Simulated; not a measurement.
# Pt2Tl4, r2SCAN: a self-consistent calculation at fixed positions

Program: an electronic-structure code (development build), plane waves with its own PAW datasets. The cell is a known structure type with other elements put in, then strained and with its atoms displaced. It was generated, and needn't be a real material.

## Input

Lengths are in Å, energies in eV and positions fractional. Keys for the starting density, mixing and convergence are left out.

```yaml
crystal:
  lattice:
    - [-0.008643, 0.087762, 5.560443]
    - [3.520312, -3.574285, 2.71773]
    - [3.588378, 3.633708, -2.728935]
  atoms:
    - { symbol: Pt, position: [0.226318, 0.065979, 0.945294] }
    - { symbol: Pt, position: [0.749175, 0.978857, 0.039733] }
    - { symbol: Tl, position: [0.6911, 0.506205, 0.819645] }
    - { symbol: Tl, position: [0.126532, 0.126849, 0.445156] }
    - { symbol: Tl, position: [0.359132, 0.468225, 0.226871] }
    - { symbol: Tl, position: [0.875198, 0.861731, 0.554263] }
kpoints:
  mp_grid: { grid: [4, 4, 4], shift: [0.0, 0.5, 0.5] }
magnetization:
  spin_polarized: false
scf:
  occupations: { method: cold, width: 0.0831 }
  lower_state_search: "off"
hamiltonian:
  pseudopotentials: { kind: paw }
  xc: r2scan
basis:
  ecutwfc: 500
```

## Result

- Free energy: -70907.1943 eV per cell, -11817.8657 eV per atom (its zero depends on the PAW datasets)
- Energy extrapolated to zero smearing: -70907.1950 eV per cell
- Valence electrons: 88
- k-points at the start of the run: 32
- Spin: not polarised

Electrons near each atom are the smooth valence density's integral over a sphere (radii in Å: Pt 1.40, Tl 1.40). The spheres may overlap, only waves up to 11 Å⁻¹ are summed, and the values aren't ionic charges.

| Atom | Electrons |
|---|---|
| Pt 1 | 17.11 |
| Pt 2 | 17.06 |
| Tl 3 | 11.32 |
| Tl 4 | 11.40 |
| Tl 5 | 11.32 |
| Tl 6 | 11.37 |

Long-wave Fourier components of the smooth valence density, as its integral over the cell times exp(-iG·r), in electrons:

| h k l | d, Å | Re | Im |
|---|---|---|---|
| 0 0 1 | 5.133 | 15.4 | 0.47 |
| 0 1 0 | 5.048 | 22.1 | -5.15 |
| 1 0 0 | 4.489 | 5.98 | 1.59 |
| 1 0 -1 | 4.386 | -1.45 | -0.27 |
| 1 1 0 | 4.371 | 0.80 | -0.25 |
| 1 1 -1 | 4.355 | -20.5 | 0.73 |
| 0 1 -1 | 3.646 | 11.9 | -4.87 |
| 0 1 1 | 3.554 | 4.25 | -2.50 |
| 1 0 1 | 2.849 | -16.4 | 4.77 |
| 1 -1 0 | 2.824 | 27.4 | -0.83 |
| 1 1 1 | 2.796 | 10.7 | -2.97 |
| 1 1 -2 | 2.784 | -33.2 | -0.24 |
| 2 1 -1 | 2.779 | 5.24 | -0.18 |
| 1 -1 -1 | 2.776 | -18.7 | 1.37 |

This state isn't known to be the ground state.
